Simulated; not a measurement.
# Cl8H2O2, r2SCAN: a self-consistent calculation at fixed positions

Program: an electronic-structure code (development build), plane waves with its own PAW datasets. The cell is a crystal's, with a point defect. It was generated, and needn't be a real material.

## Input

Lengths are in Å, energies in eV and positions fractional. Keys for the starting density, mixing and convergence are left out.

```yaml
crystal:
  lattice:
    - [-0.001144, -0.009589, 7.832963]
    - [4.15291, -4.148895, 1.962722]
    - [4.161977, 4.15739, -1.963936]
  atoms:
    - { symbol: Cl, position: [0.003952, 0.996535, 0.998827] }
    - { symbol: H, position: [0.480967, 0.00385, 0.974897] }
    - { symbol: O, position: [0.258858, 0.990897, 0.02347] }
    - { symbol: O, position: [0.755084, 0.962487, 0.945183] }
    - { symbol: Cl, position: [0.167853, 0.800021, 0.350985] }
    - { symbol: Cl, position: [0.661873, 0.861433, 0.327477] }
    - { symbol: H, position: [0.057894, 0.681572, 0.801101] }
    - { symbol: Cl, position: [0.562984, 0.663759, 0.780434] }
    - { symbol: Cl, position: [0.401655, 0.167169, 0.671671] }
    - { symbol: Cl, position: [0.909818, 0.203138, 0.677695] }
    - { symbol: Cl, position: [0.018322, 0.336148, 0.155302] }
    - { symbol: Cl, position: [0.498596, 0.321746, 0.194498] }
kpoints:
  mp_grid: { grid: [3, 3, 3], shift: [0.0, 0.0, 0.0] }
magnetization:
  spin_polarized: false
scf:
  occupations: { method: fermi_dirac }
  lower_state_search: "off"
hamiltonian:
  pseudopotentials: { kind: paw }
  xc: r2scan
basis:
  ecutwfc: 500
```

## Result

- Free energy: -9818.0896 eV per cell, -818.1741 eV per atom (its zero depends on the PAW datasets)
- Energy extrapolated to zero smearing: -9817.7321 eV per cell
- Valence electrons: 70
- k-points at the start of the run: 14
- Spin: not polarised

Electrons near each atom are the smooth valence density's integral over a sphere (radii in Å: Cl 1.28, H 0.66, O 0.95). The spheres may overlap, only waves up to 11 Å⁻¹ are summed, and the values aren't ionic charges.

| Atom | Electrons |
|---|---|
| Cl 1 | 6.19 |
| H 2 | 0.33 |
| O 3 | 5.31 |
| O 4 | 5.28 |
| Cl 5 | 5.98 |
| Cl 6 | 5.86 |
| H 7 | 0.38 |
| Cl 8 | 5.87 |
| Cl 9 | 5.89 |
| Cl 10 | 6.03 |
| Cl 11 | 6.03 |
| Cl 12 | 5.88 |

Long-wave Fourier components of the smooth valence density, as its integral over the cell times exp(-iG·r), in electrons:

| h k l | d, Å | Re | Im |
|---|---|---|---|
| 1 0 0 | 7.077 | -0.06 | 0.68 |
| 0 0 1 | 5.881 | 12.1 | -2.07 |
| 0 1 0 | 5.869 | 18.5 | -3.41 |
| 1 0 -1 | 5.398 | 9.36 | 3.46 |
| 1 1 0 | 5.392 | 2.36 | -3.75 |
| 1 1 -1 | 4.525 | -3.27 | -2.97 |
| 0 1 1 | 4.157 | 10.2 | 0.10 |
| 0 1 -1 | 4.151 | 5.52 | -3.59 |
| 1 0 1 | 3.970 | -0.28 | -2.26 |
| 1 -1 0 | 3.965 | 5.52 | 2.64 |
| 1 1 1 | 3.586 | 5.86 | -1.52 |
| 1 -1 -1 | 3.584 | 9.09 | -2.90 |
| 2 1 -1 | 3.545 | 3.40 | -7.06 |
| 2 0 -1 | 3.543 | 10.8 | -1.45 |

This state isn't known to be the ground state.
